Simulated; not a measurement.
# Si2Pt2La, r2SCAN: a self-consistent calculation at fixed positions

Program: an electronic-structure code (development build), plane waves with its own PAW datasets. The cell is strained, with displaced atoms. It was generated, and needn't be a real material.

## Input

Lengths are in Å, energies in eV and positions fractional. Keys for the starting density, mixing and convergence are left out.

```yaml
crystal:
  lattice:
    - [0.006243, 4.209961, 0.08924]
    - [4.517146, 0.006243, -0.067959]
    - [2.339593, 2.00581, -4.595104]
  atoms:
    - { symbol: Si, position: [0.401396, 0.455116, 0.167113] }
    - { symbol: Si, position: [0.636215, 0.649212, 0.714504] }
    - { symbol: Pt, position: [0.746154, 0.211826, 0.548431] }
    - { symbol: Pt, position: [0.254737, 0.753448, 0.523121] }
    - { symbol: La, position: [0.100621, 0.077195, 0.908064] }
kpoints:
  mp_grid: { grid: [5, 5, 4], shift: [0.5, 0.0, 0.5] }
magnetization:
  spin_polarized: false
scf:
  occupations: { method: fermi_dirac }
  lower_state_search: "off"
hamiltonian:
  pseudopotentials: { kind: paw }
  xc: r2scan
basis:
  ecutwfc: 500
```

## Result

- Free energy: -32618.4642 eV per cell, -6523.6928 eV per atom (its zero depends on the PAW datasets)
- Energy extrapolated to zero smearing: -32618.4303 eV per cell
- Valence electrons: 55
- k-points at the start of the run: 50
- Spin: not polarised

Electrons near each atom are the smooth valence density's integral over a sphere (radii in Å: Si 1.40, Pt 1.40, La 1.40). The spheres may overlap, only waves up to 11 Å⁻¹ are summed, and the values aren't ionic charges.

| Atom | Electrons |
|---|---|
| Si 1 | 3.52 |
| Si 2 | 4.64 |
| Pt 3 | 17.38 |
| Pt 4 | 17.40 |
| La 5 | 8.51 |

Long-wave Fourier components of the smooth valence density, as its integral over the cell times exp(-iG·r), in electrons:

| h k l | d, Å | Re | Im |
|---|---|---|---|
| 0 0 1 | 4.601 | -21.5 | 10.6 |
| 0 1 1 | 4.106 | 1.92 | 0.61 |
| 0 1 0 | 4.003 | 5.72 | -1.38 |
| 1 0 0 | 3.890 | 1.13 | -3.15 |
| 1 0 1 | 3.765 | 1.57 | -0.71 |
| 1 1 1 | 3.084 | -16.3 | 0.33 |
| 1 -1 0 | 3.072 | -15.7 | 2.42 |
| 1 -1 -1 | 2.620 | 21.2 | 0.03 |
| 0 1 2 | 2.576 | 2.43 | 2.25 |
| 1 1 0 | 2.574 | 19.8 | -0.82 |
| 1 1 2 | 2.550 | 20.3 | -6.02 |
| 1 0 -1 | 2.531 | 3.38 | -2.42 |
| 0 1 -1 | 2.500 | -1.91 | -3.88 |
| 1 -1 1 | 2.494 | 19.3 | -4.52 |

This state isn't known to be the ground state.
